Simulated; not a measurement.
# Cu3NiSi2S7, PBE: a self-consistent calculation at fixed positions

Program: an electronic-structure code (development build), plane waves with its own PAW datasets. The cell is a crystal's, with a point defect. It was generated, and needn't be a real material.

## Input

Lengths are in Å, energies in eV and positions fractional. Keys for the starting density, mixing and convergence are left out.

```yaml
crystal:
  lattice:
    - [-0.068242, 5.290676, -0.038739]
    - [5.878333, -2.71952, 0.049751]
    - [1.210132, 0.042946, -8.241116]
  atoms:
    - { symbol: Cu, position: [0.687016, 0.399426, 0.843467], spin: 1.0 }
    - { symbol: Cu, position: [0.300175, 0.561026, 0.150713], spin: 1.0 }
    - { symbol: Ni, position: [0.939658, 0.994251, 0.001293], spin: 2.0 }
    - { symbol: Cu, position: [0.902053, 0.67514, 0.449071], spin: 1.0 }
    - { symbol: Si, position: [0.416418, 0.818129, 0.698639] }
    - { symbol: Si, position: [0.608072, 0.177407, 0.293678] }
    - { symbol: S, position: [0.057023, 0.535155, 0.644179] }
    - { symbol: S, position: [0.512263, 0.42363, 0.355367] }
    - { symbol: S, position: [0.333835, 0.137782, 0.774235] }
    - { symbol: S, position: [0.142211, 0.819266, 0.230244] }
    - { symbol: S, position: [0.684829, 0.765656, 0.914444] }
    - { symbol: S, position: [0.897561, 0.265215, 0.12407] }
    - { symbol: S, position: [0.679656, 0.991651, 0.497764] }
kpoints:
  mp_grid: { grid: [4, 3, 3], shift: [0.5, 0.0, 0.5] }
magnetization:
  spin_polarized: true
scf:
  occupations: { method: fermi_dirac }
hamiltonian:
  pseudopotentials: { kind: paw }
  xc: pbe
basis:
  ecutwfc: 420
```

## Result

- Free energy: -33301.7831 eV per cell, -2561.6756 eV per atom (its zero depends on the PAW datasets)
- Energy extrapolated to zero smearing: -33301.6373 eV per cell
- Valence electrons: 125
- k-points at the start of the run: 18
- Spin: collinear, with every site's spin moment under 0.01 μB

Electrons near each atom are the smooth valence density's integral over a sphere (radii in Å: Cu 1.40, Ni 1.38, Si 1.40, S 1.32). The spheres may overlap, only waves up to 11 Å⁻¹ are summed, and the values aren't ionic charges.

| Atom | Electrons |
|---|---|
| Cu 1 | 18.63 |
| Cu 2 | 18.59 |
| Ni 3 | 18.24 |
| Cu 4 | 19.02 |
| Si 5 | 3.77 |
| Si 6 | 4.35 |
| S 7 | 5.57 |
| S 8 | 5.60 |
| S 9 | 5.36 |
| S 10 | 5.40 |
| S 11 | 6.13 |
| S 12 | 5.74 |
| S 13 | 5.62 |

Long-wave Fourier components of the smooth valence density, as its integral over the cell times exp(-iG·r), in electrons:

| h k l | d, Å | Re | Im |
|---|---|---|---|
| 0 0 1 | 8.247 | 16.6 | -6.67 |
| 0 1 0 | 5.785 | -18.4 | 12.1 |
| 0 1 1 | 5.083 | 21.2 | -9.85 |
| 1 -1 0 | 4.861 | 6.44 | -11.0 |
| 1 0 0 | 4.761 | 13.2 | 17.5 |
| 0 1 -1 | 4.451 | -6.74 | -18.9 |
| 1 -1 -1 | 4.274 | -5.41 | 23.1 |
| 1 0 1 | 4.255 | -19.7 | -9.87 |
| 0 0 2 | 4.123 | 10.1 | 8.72 |
| 1 -1 1 | 4.106 | 31.8 | 19.0 |
| 1 0 -1 | 4.003 | 17.0 | 3.91 |
| 0 1 2 | 3.605 | 23.7 | 13.9 |
| 1 0 2 | 3.232 | -7.86 | 16.3 |
| 1 -1 -2 | 3.218 | -21.4 | -6.38 |

This state isn't known to be the ground state.
